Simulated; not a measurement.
# Ba2ZnN2, PBEsol: a self-consistent calculation at fixed positions

Program: an electronic-structure code (development build), plane waves with its own PAW datasets. The cell matches entry 1005020 of the Crystallography Open Database, at 0.989 times its volume per atom.

## Input

Lengths are in Å, energies in eV and positions fractional. Keys for the starting density, mixing and convergence are left out.

```yaml
crystal:
  lattice:
    - [0.0, 4.136156, 0.0]
    - [4.136156, 0.0, 0.0]
    - [2.068078, 2.068078, -6.502591]
  atoms:
    - { symbol: Ba, position: [0.3443, 0.3443, 0.3114] }
    - { symbol: Ba, position: [0.6557, 0.6557, 0.6886] }
    - { symbol: Zn, position: [0.0, 0.0, 0.0] }
    - { symbol: "N", position: [0.1411, 0.1411, 0.7178] }
    - { symbol: "N", position: [0.8589, 0.8589, 0.2822] }
kpoints:
  mp_grid: { grid: [5, 5, 3], shift: [0.5, 0.5, 0.5] }
magnetization:
  spin_polarized: false
scf:
  occupations: { method: fermi_dirac }
  lower_state_search: "off"
hamiltonian:
  pseudopotentials: { kind: paw }
  xc: pbesol
basis:
  ecutwfc: 420
```

## Result

- Free energy: -15765.7102 eV per cell, -3153.1420 eV per atom (its zero depends on the PAW datasets)
- Energy extrapolated to zero smearing: -15765.7066 eV per cell
- Valence electrons: 42
- k-points at the start of the run: 24
- Spin: not polarised

Electrons near each atom are the smooth valence density's integral over a sphere (radii in Å: Ba 1.40, Zn 1.40, N 1.02). The spheres may overlap, only waves up to 11 Å⁻¹ are summed, and the values aren't ionic charges.

| Atom | Electrons |
|---|---|
| Ba 1 | 7.40 |
| Ba 2 | 7.40 |
| Zn 3 | 11.98 |
| N 4 | 4.71 |
| N 5 | 4.71 |

Long-wave Fourier components of the smooth valence density, as its integral over the cell times exp(-iG·r), in electrons:

| h k l | d, Å | Re | Im |
|---|---|---|---|
| 0 0 1 | 6.503 | 3.16 | 0.00 |
| 0 1 0 | 3.942 | 9.13 | 0.00 |
| 0 1 1 | 3.942 | 9.13 | 0.00 |
| 1 0 0 | 3.942 | 9.13 | 0.00 |
| 1 0 1 | 3.942 | 9.13 | 0.00 |
| 0 0 2 | 3.251 | -4.11 | 0.00 |
| 0 1 2 | 2.993 | 8.92 | 0.00 |
| 0 1 -1 | 2.993 | 8.92 | 0.00 |
| 1 0 2 | 2.993 | 8.92 | 0.00 |
| 1 0 -1 | 2.993 | 8.92 | 0.00 |
| 1 1 1 | 2.925 | 21.6 | 0.00 |
| 1 -1 0 | 2.925 | 21.6 | 0.00 |
| 1 1 0 | 2.667 | 4.48 | 0.00 |
| 1 1 2 | 2.667 | 4.48 | 0.00 |

This state isn't known to be the ground state.
